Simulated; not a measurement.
# FeSc3C4, PBE with spin-orbit coupling: a self-consistent calculation at fixed positions

Program: an electronic-structure code (development build), plane waves with its own PAW datasets. The cell is strained, with displaced atoms. It was generated, and needn't be a real material.

## Input

Lengths are in Å, energies in eV and positions fractional. Keys for the starting density, mixing and convergence are left out.

```yaml
crystal:
  lattice:
    - [-0.002632, 4.429812, 0.001343]
    - [3.378725, -0.002023, -0.01766]
    - [1.71975, 2.212041, -6.11034]
  atoms:
    - { symbol: Fe, position: [0.979322, 0.494954, 0.009819], spin: 4, spin_axis: [-0.7775, 0.39146, 0.4922] }
    - { symbol: Sc, position: [0.501077, 0.012024, 0.998941] }
    - { symbol: Sc, position: [0.814944, 0.796383, 0.377461] }
    - { symbol: Sc, position: [0.199951, 0.202227, 0.611592] }
    - { symbol: C, position: [0.476667, 0.595008, 0.754414] }
    - { symbol: C, position: [0.797399, 0.632988, 0.757515] }
    - { symbol: C, position: [0.56932, 0.384686, 0.245436] }
    - { symbol: C, position: [0.185688, 0.355968, 0.263501] }
kpoints:
  mp_grid: { grid: [4, 6, 3], shift: [0.5, 0.5, 0.0] }
magnetization:
  noncollinear: true
  spin_orbit: true
scf:
  occupations: { method: fermi_dirac, width: 0.0338 }
hamiltonian:
  pseudopotentials: { kind: paw_fr }
  xc: pbe
basis:
  ecutwfc: 420
```

## Result

- Free energy: -11894.9422 eV per cell, -1486.8678 eV per atom (its zero depends on the PAW datasets)
- Energy extrapolated to zero smearing: -11894.9371 eV per cell
- Valence electrons: 65
- k-points at the start of the run: 72
- Spin: spinor wavefunctions
- Total spin moment of the cell: about (-0.1, 0.0, 1.0) μB

Electrons near each atom are the smooth valence density's integral over a sphere (radii in Å: Fe 1.40, Sc 1.40, C 1.06). The spheres may overlap, only waves up to 11 Å⁻¹ are summed, and the values aren't ionic charges. The spin moments are the program's own, under a smooth weight round each atom that overlaps its neighbours', so an atom can show some of a neighbour's spin and they needn't add up to the total.

| Atom | Electrons | Spin moment (x, y, z), μB |
|---|---|---|
| Fe 1 | 16.25 | -0.06, 0.02, 1.05 |
| Sc 2 | 9.96 | 0.00, 0.00, -0.02 |
| Sc 3 | 9.93 | 0.00, 0.00, -0.01 |
| Sc 4 | 9.81 | 0.00, 0.00, -0.03 |
| C 5 | 4.10 | 0.00, 0.00, 0.00 |
| C 6 | 4.13 | 0.00, 0.00, 0.02 |
| C 7 | 3.93 | 0.00, 0.00, 0.05 |
| C 8 | 3.87 | 0.00, 0.00, 0.02 |

Long-wave Fourier components of the smooth valence density, as its integral over the cell times exp(-iG·r), in electrons:

| h k l | d, Å | Re | Im |
|---|---|---|---|
| 0 0 1 | 6.102 | 10.2 | -1.34 |
| 1 0 0 | 4.165 | 7.24 | 2.47 |
| 1 0 1 | 4.163 | 7.00 | 0.67 |
| 0 1 1 | 3.265 | -6.47 | -0.01 |
| 0 1 0 | 3.247 | -8.54 | -1.24 |
| 0 0 2 | 3.051 | 9.68 | -0.57 |
| 1 0 -1 | 2.997 | -3.58 | 4.00 |
| 1 0 2 | 2.995 | -3.26 | -0.72 |
| 1 -1 0 | 2.688 | -0.40 | -2.53 |
| 1 1 1 | 2.685 | -1.83 | -0.82 |
| 0 1 2 | 2.612 | -9.28 | -0.24 |
| 0 1 -1 | 2.586 | -8.82 | -0.67 |
| 1 -1 -1 | 2.468 | -22.8 | -2.28 |
| 1 1 2 | 2.465 | -22.4 | -0.09 |

This state isn't known to be the ground state.
